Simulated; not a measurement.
# Pt5Y, PBE: a self-consistent calculation at fixed positions

Program: an electronic-structure code (development build), plane waves with its own PAW datasets. The cell is a known structure type with other elements put in, then strained and with its atoms displaced. It was generated, and needn't be a real material.

## Input

Lengths are in Å, energies in eV and positions fractional. Keys for the starting density, mixing and convergence are left out.

```yaml
crystal:
  lattice:
    - [2.591532, 4.498489, -0.03167]
    - [-2.610364, 4.509362, 0.014603]
    - [-0.038577, -0.008215, 4.303188]
  atoms:
    - { symbol: Pt, position: [0.48994, 0.533179, 0.487246] }
    - { symbol: Pt, position: [0.505266, 0.99487, 0.517398] }
    - { symbol: Pt, position: [2.8e-05, 0.494066, 0.506066] }
    - { symbol: "Y", position: [0.976874, 0.006839, 0.017422] }
    - { symbol: Pt, position: [0.335137, 0.320518, 0.02454] }
    - { symbol: Pt, position: [0.664222, 0.654934, 0.991562] }
kpoints:
  mp_grid: { grid: [4, 4, 4], shift: [0.0, 0.5, 0.0] }
magnetization:
  spin_polarized: false
scf:
  occupations: { method: fermi_dirac }
  lower_state_search: "off"
hamiltonian:
  pseudopotentials: { kind: paw }
  xc: pbe
basis:
  ecutwfc: 420
```

## Result

- Free energy: -66466.6848 eV per cell, -11077.7808 eV per atom (its zero depends on the PAW datasets)
- Energy extrapolated to zero smearing: -66466.6226 eV per cell
- Valence electrons: 101
- k-points at the start of the run: 32
- Spin: not polarised

Electrons near each atom are the smooth valence density's integral over a sphere (radii in Å: Pt 1.40, Y 1.40). The spheres may overlap, only waves up to 11 Å⁻¹ are summed, and the values aren't ionic charges.

| Atom | Electrons |
|---|---|
| Pt 1 | 17.44 |
| Pt 2 | 17.41 |
| Pt 3 | 17.37 |
| Y 4 | 8.83 |
| Pt 5 | 17.29 |
| Pt 6 | 17.38 |

Long-wave Fourier components of the smooth valence density, as its integral over the cell times exp(-iG·r), in electrons:

| h k l | d, Å | Re | Im |
|---|---|---|---|
| 0 1 0 | 4.513 | -20.5 | 1.45 |
| 1 1 0 | 4.504 | -20.8 | -2.89 |
| 1 0 0 | 4.496 | -21.3 | 0.64 |
| 0 0 1 | 4.303 | -6.58 | -1.28 |
| 1 0 -1 | 3.136 | 7.06 | 1.14 |
| 0 1 1 | 3.135 | 3.43 | -1.79 |
| 1 1 -1 | 3.117 | 3.80 | 4.04 |
| 1 1 1 | 3.105 | 7.62 | -0.81 |
| 0 1 -1 | 3.093 | 7.19 | -4.72 |
| 1 0 1 | 3.082 | 2.93 | 1.28 |
| 1 2 0 | 2.605 | 13.8 | 6.83 |
| 1 -1 0 | 2.601 | 13.0 | 2.86 |
| 2 1 0 | 2.596 | 13.3 | 2.67 |
| 0 2 0 | 2.256 | 18.1 | -3.54 |

This state isn't known to be the ground state.
